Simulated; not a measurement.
# Cu8Ba2S6, PBE: a self-consistent calculation at fixed positions

Program: an electronic-structure code (development build), plane waves with its own PAW datasets. The cell is strained, with displaced atoms. It was generated, and needn't be a real material.

## Input

Lengths are in Å, energies in eV and positions fractional. Keys for the starting density, mixing and convergence are left out.

```yaml
crystal:
  lattice:
    - [4.022664, 0.054331, -0.098123]
    - [1.918533, -6.964773, -0.074461]
    - [0.250802, -0.03801, -10.350686]
  atoms:
    - { symbol: Cu, position: [0.120365, 0.792734, 0.456304] }
    - { symbol: Cu, position: [0.910896, 0.23719, 0.984013] }
    - { symbol: Cu, position: [0.93698, 0.179122, 0.541138] }
    - { symbol: Cu, position: [0.01466, 0.789173, 0.012067] }
    - { symbol: Ba, position: [0.250865, 0.501547, 0.728767] }
    - { symbol: Ba, position: [0.717072, 0.475682, 0.26921] }
    - { symbol: S, position: [0.064261, 0.887446, 0.236714] }
    - { symbol: S, position: [0.936136, 0.118553, 0.747392] }
    - { symbol: S, position: [0.708808, 0.693579, 0.550512] }
    - { symbol: S, position: [0.363608, 0.295111, 0.059113] }
    - { symbol: S, position: [0.306374, 0.304364, 0.417886] }
    - { symbol: S, position: [0.664814, 0.72311, 0.938867] }
    - { symbol: Cu, position: [0.52948, 0.005918, 0.627043] }
    - { symbol: Cu, position: [0.466967, 0.98639, 0.116532] }
    - { symbol: Cu, position: [0.493832, 0.0043, 0.394925] }
    - { symbol: Cu, position: [0.542712, 0.028945, 0.867152] }
kpoints:
  mp_grid: { grid: [5, 3, 2], shift: [0.0, 0.5, 0.0] }
magnetization:
  spin_polarized: false
scf:
  occupations: { method: fermi_dirac }
  lower_state_search: "off"
hamiltonian:
  pseudopotentials: { kind: paw }
  xc: pbe
basis:
  ecutwfc: 420
```

## Result

- Free energy: -70320.3639 eV per cell, -4395.0227 eV per atom (its zero depends on the PAW datasets)
- Energy extrapolated to zero smearing: -70320.3587 eV per cell
- Valence electrons: 208
- k-points at the start of the run: 16
- Spin: not polarised

Electrons near each atom are the smooth valence density's integral over a sphere (radii in Å: Cu 1.40, Ba 1.40, S 1.32). The spheres may overlap, only waves up to 11 Å⁻¹ are summed, and the values aren't ionic charges.

| Atom | Electrons |
|---|---|
| Cu 1 | 18.73 |
| Cu 2 | 18.71 |
| Cu 3 | 18.77 |
| Cu 4 | 19.18 |
| Ba 5 | 7.37 |
| Ba 6 | 7.44 |
| S 7 | 5.38 |
| S 8 | 5.56 |
| S 9 | 5.49 |
| S 10 | 5.54 |
| S 11 | 5.58 |
| S 12 | 6.07 |
| Cu 13 | 18.68 |
| Cu 14 | 18.73 |
| Cu 15 | 18.71 |
| Cu 16 | 18.79 |

Long-wave Fourier components of the smooth valence density, as its integral over the cell times exp(-iG·r), in electrons:

| h k l | d, Å | Re | Im |
|---|---|---|---|
| 0 0 1 | 10.341 | -1.84 | 2.42 |
| 0 1 0 | 6.990 | 75.9 | -3.39 |
| 0 1 1 | 5.814 | 8.64 | 2.32 |
| 0 1 -1 | 5.769 | -17.8 | -5.06 |
| 0 0 2 | 5.171 | 58.2 | 1.03 |
| 0 1 2 | 4.173 | 15.2 | -0.13 |
| 0 1 -2 | 4.141 | 25.3 | 5.39 |
| 1 0 0 | 3.890 | -7.77 | 5.93 |
| 1 1 0 | 3.834 | -22.8 | 6.73 |
| 1 0 1 | 3.696 | -7.74 | 10.0 |
| 1 1 1 | 3.654 | -13.0 | 0.68 |
| 1 0 -1 | 3.588 | 15.4 | 10.4 |
| 1 1 -1 | 3.539 | -0.20 | 7.29 |
| 0 2 0 | 3.495 | 7.01 | -2.33 |

This state isn't known to be the ground state.
